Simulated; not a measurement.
# Li4Cu2P2Se8, PBE: a self-consistent calculation at fixed positions

Program: an electronic-structure code (development build), plane waves with its own PAW datasets. The cell is a known structure type with other elements put in, at an estimated volume. It was generated, and needn't be a real material.

## Input

Lengths are in Å, energies in eV and positions fractional. Keys for the starting density, mixing and convergence are left out.

```yaml
crystal:
  lattice:
    - [6.462065, 0.0, 0.0]
    - [0.0, 6.765269, 0.0]
    - [-0.008936, 0.0, 8.130178]
  atoms:
    - { symbol: Li, position: [0.05, 0.84, 0.89] }
    - { symbol: Li, position: [0.55, 0.16, 0.39] }
    - { symbol: Li, position: [0.54, 0.689, 0.114] }
    - { symbol: Li, position: [0.04, 0.311, 0.614] }
    - { symbol: Cu, position: [0.5253, 0.67983, 0.64247] }
    - { symbol: Cu, position: [0.0253, 0.32017, 0.14247] }
    - { symbol: P, position: [0.02507, 0.82275, 0.38942] }
    - { symbol: P, position: [0.52507, 0.17725, 0.88942] }
    - { symbol: Se, position: [0.64052, 0.34149, 0.65309] }
    - { symbol: Se, position: [0.14052, 0.65851, 0.15309] }
    - { symbol: Se, position: [0.64566, 0.85216, 0.88273] }
    - { symbol: Se, position: [0.14566, 0.14784, 0.38273] }
    - { symbol: Se, position: [0.66495, 0.81335, 0.39573] }
    - { symbol: Se, position: [0.16495, 0.18665, 0.89573] }
    - { symbol: Se, position: [0.15131, 0.6802, 0.62928] }
    - { symbol: Se, position: [0.65131, 0.3198, 0.12928] }
kpoints:
  mp_grid: { grid: [3, 3, 3], shift: [0.0, 0.0, 0.0] }
magnetization:
  spin_polarized: false
scf:
  occupations: { method: fermi_dirac, width: 0.0368 }
  lower_state_search: "off"
hamiltonian:
  pseudopotentials: { kind: paw }
  xc: pbe
basis:
  ecutwfc: 420
```

## Result

- Free energy: -59341.6767 eV per cell, -3708.8548 eV per atom (its zero depends on the PAW datasets)
- Energy extrapolated to zero smearing: -59341.6767 eV per cell
- Valence electrons: 188
- k-points at the start of the run: 10
- Spin: not polarised

Electrons near each atom are the smooth valence density's integral over a sphere (radii in Å: Li 1.40, Cu 1.40, P 1.39, Se 1.40). The spheres may overlap, only waves up to 11 Å⁻¹ are summed, and the values aren't ionic charges.

| Atom | Electrons |
|---|---|
| Li 1 | 2.84 |
| Li 2 | 2.84 |
| Li 3 | 2.93 |
| Li 4 | 2.93 |
| Cu 5 | 18.64 |
| Cu 6 | 18.64 |
| P 7 | 4.57 |
| P 8 | 4.57 |
| Se 9 | 15.06 |
| Se 10 | 15.06 |
| Se 11 | 15.11 |
| Se 12 | 15.11 |
| Se 13 | 15.09 |
| Se 14 | 15.09 |
| Se 15 | 15.09 |
| Se 16 | 15.09 |

Long-wave Fourier components of the smooth valence density, as its integral over the cell times exp(-iG·r), in electrons:

| h k l | d, Å | Re | Im |
|---|---|---|---|
| 0 1 0 | 6.765 | -10.3 | 0.00 |
| 0 1 1 | 5.200 | -18.5 | -25.4 |
| 0 1 -1 | 5.200 | 18.5 | -25.4 |
| 1 0 -1 | 5.061 | 18.4 | 27.9 |
| 1 0 1 | 5.056 | 9.16 | -32.2 |
| 1 1 0 | 4.673 | -5.06 | -22.3 |
| 1 -1 0 | 4.673 | 5.06 | 22.3 |
| 0 0 2 | 4.065 | -5.91 | -26.1 |
| 1 1 -1 | 4.053 | -12.2 | -6.01 |
| 1 -1 -1 | 4.053 | -12.2 | -6.01 |
| 1 1 1 | 4.050 | -9.88 | 12.0 |
| 1 -1 1 | 4.050 | -9.88 | 12.0 |
| 0 1 2 | 3.484 | 12.2 | 63.6 |
| 0 1 -2 | 3.484 | 12.2 | -63.6 |

This state isn't known to be the ground state.
